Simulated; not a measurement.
# Li4Zn4P4, PBE: a self-consistent calculation at fixed positions

Program: an electronic-structure code (development build), plane waves with its own PAW datasets. The cell is strained, with displaced atoms. It was generated, and needn't be a real material.

## Input

Lengths are in Å, energies in eV and positions fractional. Keys for the starting density, mixing and convergence are left out.

```yaml
crystal:
  lattice:
    - [-2.923498, 5.761748, 3.096372]
    - [2.749916, -2.854053, 5.96552]
    - [2.875035, 2.881149, -0.049012]
  atoms:
    - { symbol: Li, position: [0.395349, 0.571497, 0.31375] }
    - { symbol: Li, position: [0.372138, 0.055347, 0.856909] }
    - { symbol: Li, position: [0.886033, 0.300581, 0.078547] }
    - { symbol: Li, position: [0.845335, 0.828623, 0.554293] }
    - { symbol: Zn, position: [0.119268, 0.218398, 0.432977] }
    - { symbol: Zn, position: [0.146211, 0.70238, 0.928543] }
    - { symbol: Zn, position: [0.637918, 0.922484, 0.251157] }
    - { symbol: Zn, position: [0.610803, 0.461551, 0.72155] }
    - { symbol: P, position: [0.993269, 0.987206, 0.036772] }
    - { symbol: P, position: [0.999072, 0.483847, 0.557645] }
    - { symbol: P, position: [0.544153, 0.764699, 0.785611] }
    - { symbol: P, position: [0.508443, 0.298547, 0.214997] }
kpoints:
  mp_grid: { grid: [3, 3, 5], shift: [0.5, 0.0, 0.0] }
magnetization:
  spin_polarized: false
scf:
  occupations: { method: fermi_dirac }
  lower_state_search: "off"
hamiltonian:
  pseudopotentials: { kind: paw }
  xc: pbe
basis:
  ecutwfc: 420
```

## Result

- Free energy: -17122.1763 eV per cell, -1426.8480 eV per atom (its zero depends on the PAW datasets)
- Energy extrapolated to zero smearing: -17122.1759 eV per cell
- Valence electrons: 80
- k-points at the start of the run: 23
- Spin: not polarised

Electrons near each atom are the smooth valence density's integral over a sphere (radii in Å: Li 1.40, Zn 1.40, P 1.39). The spheres may overlap, only waves up to 11 Å⁻¹ are summed, and the values aren't ionic charges.

| Atom | Electrons |
|---|---|
| Li 1 | 3.07 |
| Li 2 | 2.75 |
| Li 3 | 2.98 |
| Li 4 | 3.30 |
| Zn 5 | 11.36 |
| Zn 6 | 11.16 |
| Zn 7 | 11.36 |
| Zn 8 | 11.52 |
| P 9 | 4.59 |
| P 10 | 4.64 |
| P 11 | 4.78 |
| P 12 | 4.60 |

Long-wave Fourier components of the smooth valence density, as the integral over the cell of the density times exp(-iG·r), in electrons:

| h k l | d, Å | Re | Im |
|---|---|---|---|
| 0 1 0 | 7.112 | -2.45 | 2.36 |
| 1 0 0 | 6.840 | -1.05 | 1.19 |
| 1 -1 0 | 5.243 | 4.68 | 5.45 |
| 1 1 0 | 4.667 | 0.27 | -1.56 |
| 0 0 1 | 3.912 | -0.14 | -0.20 |
| 1 0 1 | 3.889 | 0.39 | -3.46 |
| 0 2 0 | 3.556 | -2.23 | 6.06 |
| 1 -1 1 | 3.492 | 3.62 | -8.55 |
| 0 1 1 | 3.445 | -3.28 | -2.71 |
| 2 0 0 | 3.420 | 7.47 | -28.9 |
| 0 1 -1 | 3.411 | 7.76 | 27.6 |
| 1 1 1 | 3.337 | 16.3 | 24.2 |
| 1 -2 0 | 3.317 | 3.49 | 26.2 |
| 2 -1 0 | 3.232 | -5.85 | 6.79 |

This state isn't known to be the ground state.
